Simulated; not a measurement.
# Cu2O2, PBE +U: a self-consistent calculation at fixed positions

Program: an electronic-structure code (development build), plane waves with its own PAW datasets. The cell is a known structure type with other elements put in, at an estimated volume. It was generated, and needn't be a real material.

## Input

Lengths are in Å, energies in eV and positions fractional. Keys for the starting density, mixing and convergence are left out.

```yaml
crystal:
  lattice:
    - [2.08766189, 2.08766189, 0.0]
    - [-2.08766189, 2.08766189, 0.0]
    - [0.0, 0.0, 4.17532378]
  atoms:
    - { symbol: Cu, position: [0.0, 0.0, 0.0], spin: 1.0 }
    - { symbol: Cu, position: [0.5, 0.5, 0.5], spin: 1.0 }
    - { symbol: O, position: [0.0, 0.0, 0.5] }
    - { symbol: O, position: [0.5, 0.5, 0.0] }
kpoints:
  mp_grid: { grid: [6, 6, 4], shift: [0.0, 0.0, 0.0] }
magnetization:
  spin_polarized: true
scf:
  occupations: { method: gaussian, width: 0.0317 }
hamiltonian:
  pseudopotentials: { kind: paw }
  xc: pbe
  hubbard:
    projectors: all-electron-ortho-atomic
    sites: [{ species: Cu, l: d, u_eff: 2.65 }]
basis:
  ecutwfc: 420
```

## Result

- Free energy: -14380.5270 eV per cell, -3595.1318 eV per atom (its zero depends on the PAW datasets)
- Energy extrapolated to zero smearing: -14380.5265 eV per cell
- Valence electrons: 50
- k-points at the start of the run: 30
- Spin: collinear
- Total spin moment of the cell: about 0.8 μB

Electrons near each atom are the smooth valence density's integral over a sphere (radii in Å: Cu 1.40, O 0.95). The spheres may overlap, only waves up to 11 Å⁻¹ are summed, and the values aren't ionic charges. The spin moments are the program's own, from other spheres that don't overlap.

| Atom | Electrons | Spin moment, μB |
|---|---|---|
| Cu 1 | 18.87 | 0.24 |
| Cu 2 | 18.87 | 0.24 |
| O 3 | 5.63 | 0.15 |
| O 4 | 5.63 | 0.15 |

Long-wave Fourier components of the smooth valence density, as its integral over the cell times exp(-iG·r), in electrons:

| h k l | d, Å | Re | Im |
|---|---|---|---|
| 0 1 1 | 2.411 | 18.5 | 0.00 |
| 0 1 -1 | 2.411 | 18.5 | 0.00 |
| 1 0 1 | 2.411 | 18.5 | 0.00 |
| 1 0 -1 | 2.411 | 18.5 | 0.00 |
| 0 0 2 | 2.088 | 29.9 | 0.00 |
| 1 1 0 | 2.088 | 29.9 | 0.00 |
| 1 -1 0 | 2.088 | 29.9 | 0.00 |
| 0 2 0 | 1.476 | 20.4 | 0.00 |
| 1 1 2 | 1.476 | 20.4 | 0.00 |
| 1 1 -2 | 1.476 | 20.4 | 0.00 |
| 1 -1 2 | 1.476 | 20.4 | 0.00 |
| 1 -1 -2 | 1.476 | 20.4 | 0.00 |
| 2 0 0 | 1.476 | 20.4 | 0.00 |
| 0 1 3 | 1.259 | 11.3 | 0.00 |

This state isn't known to be the ground state.
